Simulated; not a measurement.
# Na4O8Ga4, PBE: a self-consistent calculation at fixed positions

Program: an electronic-structure code (development build), plane waves with its own PAW datasets. The cell is disordered. It was generated, and needn't be a real material.

## Input

Lengths are in Å, energies in eV and positions fractional. Keys for the starting density, mixing and convergence are left out.

```yaml
crystal:
  lattice:
    - [6.888813, -0.007534, -1.120006]
    - [-0.921153, 6.310141, -0.374487]
    - [0.619188, -0.195399, 5.256912]
  atoms:
    - { symbol: Na, position: [0.135117, 0.993765, 0.436806] }
    - { symbol: Na, position: [0.346612, 0.210673, 0.002393] }
    - { symbol: Na, position: [0.413091, 0.752591, 0.114255] }
    - { symbol: Na, position: [0.074582, 0.464944, 0.338077] }
    - { symbol: O, position: [0.355722, 0.329843, 0.528343] }
    - { symbol: O, position: [0.002066, 0.620495, 0.939183] }
    - { symbol: O, position: [0.872312, 0.81724, 0.106361] }
    - { symbol: O, position: [0.696651, 0.767235, 0.832744] }
    - { symbol: O, position: [0.017456, 0.916179, 0.856271] }
    - { symbol: O, position: [0.501205, 0.519475, 0.75875] }
    - { symbol: O, position: [0.231671, 0.722049, 0.697725] }
    - { symbol: O, position: [0.687471, 0.137954, 0.023961] }
    - { symbol: Ga, position: [0.674521, 0.501246, 0.316373] }
    - { symbol: Ga, position: [0.733696, 0.897717, 0.462478] }
    - { symbol: Ga, position: [0.984364, 0.283711, 0.797948] }
    - { symbol: Ga, position: [0.633273, 0.240954, 0.644894] }
kpoints:
  mp_grid: { grid: [3, 3, 4], shift: [0.5, 0.0, 0.0] }
magnetization:
  spin_polarized: false
scf:
  occupations: { method: fermi_dirac }
  lower_state_search: "off"
hamiltonian:
  pseudopotentials: { kind: paw }
  xc: pbe
basis:
  ecutwfc: 420
```

## Result

- Free energy: -25596.2045 eV per cell, -1599.7628 eV per atom (its zero depends on the PAW datasets)
- Energy extrapolated to zero smearing: -25596.0777 eV per cell
- Valence electrons: 136
- k-points at the start of the run: 19
- Spin: not polarised

Electrons near each atom are the smooth valence density's integral over a sphere (radii in Å: Na 1.40, O 0.95, Ga 1.40). The spheres may overlap, only waves up to 11 Å⁻¹ are summed, and the values aren't ionic charges.

| Atom | Electrons |
|---|---|
| Na 1 | 8.35 |
| Na 2 | 8.30 |
| Na 3 | 8.30 |
| Na 4 | 8.33 |
| O 5 | 5.46 |
| O 6 | 5.35 |
| O 7 | 5.37 |
| O 8 | 5.34 |
| O 9 | 5.32 |
| O 10 | 5.39 |
| O 11 | 5.31 |
| O 12 | 5.41 |
| Ga 13 | 11.77 |
| Ga 14 | 11.94 |
| Ga 15 | 11.84 |
| Ga 16 | 12.11 |

Long-wave Fourier components of the smooth valence density, as the integral over the cell of the density times exp(-iG·r), in electrons:

| h k l | d, Å | Re | Im |
|---|---|---|---|
| 1 0 0 | 6.904 | 0.90 | 15.3 |
| 0 1 0 | 6.286 | -3.77 | -2.82 |
| 0 0 1 | 5.255 | -2.72 | 10.4 |
| 1 -1 0 | 5.010 | 8.85 | -1.54 |
| 1 1 0 | 4.355 | 3.17 | 7.59 |
| 1 0 -1 | 4.307 | 2.60 | -8.43 |
| 0 1 -1 | 4.289 | -12.0 | 2.58 |
| 1 0 1 | 4.066 | 4.86 | -1.89 |
| 0 1 1 | 3.815 | 13.3 | 9.45 |
| 1 -1 1 | 3.722 | -9.71 | -3.70 |
| 1 1 -1 | 3.569 | 0.69 | -13.6 |
| 1 -1 -1 | 3.537 | -0.81 | 5.49 |
| 2 0 0 | 3.452 | -1.75 | -17.0 |
| 2 -1 0 | 3.222 | -9.12 | 9.68 |

This state isn't known to be the ground state.
